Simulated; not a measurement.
# Mn4Y2, PBE: a self-consistent calculation at fixed positions

Program: an electronic-structure code (development build), plane waves with its own PAW datasets. The cell is strained, with displaced atoms. It was generated, and needn't be a real material.

## Input

Lengths are in Å, energies in eV and positions fractional. Keys for the starting density, mixing and convergence are left out.

```yaml
crystal:
  lattice:
    - [-0.086456, 3.828702, 3.753962]
    - [3.83324, -0.08492, 3.752425]
    - [3.694017, 3.687943, 0.054303]
  atoms:
    - { symbol: Mn, position: [0.617112, 0.589172, 0.641288] }
    - { symbol: Mn, position: [0.101324, 0.646781, 0.643817] }
    - { symbol: Mn, position: [0.617926, 0.630682, 0.119565] }
    - { symbol: Mn, position: [0.599389, 0.10063, 0.645463] }
    - { symbol: "Y", position: [0.001921, 0.9918, 0.99959] }
    - { symbol: "Y", position: [0.282716, 0.245886, 0.26579] }
kpoints:
  mp_grid: { grid: [4, 4, 4], shift: [0.0, 0.0, 0.5] }
magnetization:
  spin_polarized: false
scf:
  occupations: { method: fermi_dirac, width: 0.0267 }
  lower_state_search: "off"
hamiltonian:
  pseudopotentials: { kind: paw }
  xc: pbe
basis:
  ecutwfc: 420
```

## Result

- Free energy: -23290.6445 eV per cell, -3881.7741 eV per atom (its zero depends on the PAW datasets)
- Energy extrapolated to zero smearing: -23290.6328 eV per cell
- Valence electrons: 82
- k-points at the start of the run: 32
- Spin: not polarised

Electrons near each atom are the smooth valence density's integral over a sphere (radii in Å: Mn 1.40, Y 1.40). The spheres may overlap, only waves up to 11 Å⁻¹ are summed, and the values aren't ionic charges.

| Atom | Electrons |
|---|---|
| Mn 1 | 14.46 |
| Mn 2 | 14.43 |
| Mn 3 | 14.49 |
| Mn 4 | 14.48 |
| Y 5 | 8.99 |
| Y 6 | 9.01 |

Long-wave Fourier components of the smooth valence density, as its integral over the cell times exp(-iG·r), in electrons:

| h k l | d, Å | Re | Im |
|---|---|---|---|
| 1 0 0 | 4.447 | -12.7 | 9.27 |
| 0 1 0 | 4.444 | -8.90 | 11.3 |
| 1 1 1 | 4.317 | -8.50 | -9.64 |
| 0 0 1 | 4.234 | -7.36 | 13.4 |
| 0 1 1 | 3.801 | -1.82 | 1.32 |
| 1 0 1 | 3.795 | -1.22 | 1.91 |
| 1 1 0 | 3.725 | -0.38 | 1.32 |
| 1 -1 0 | 2.769 | 9.56 | -5.17 |
| 1 2 1 | 2.680 | 9.92 | -9.91 |
| 2 1 1 | 2.679 | 8.18 | -0.44 |
| 1 0 -1 | 2.642 | 8.70 | 1.03 |
| 0 1 -1 | 2.638 | 8.73 | 1.68 |
| 1 1 2 | 2.610 | 8.24 | -4.41 |
| 0 2 1 | 2.332 | 14.1 | 16.4 |

This state isn't known to be the ground state.
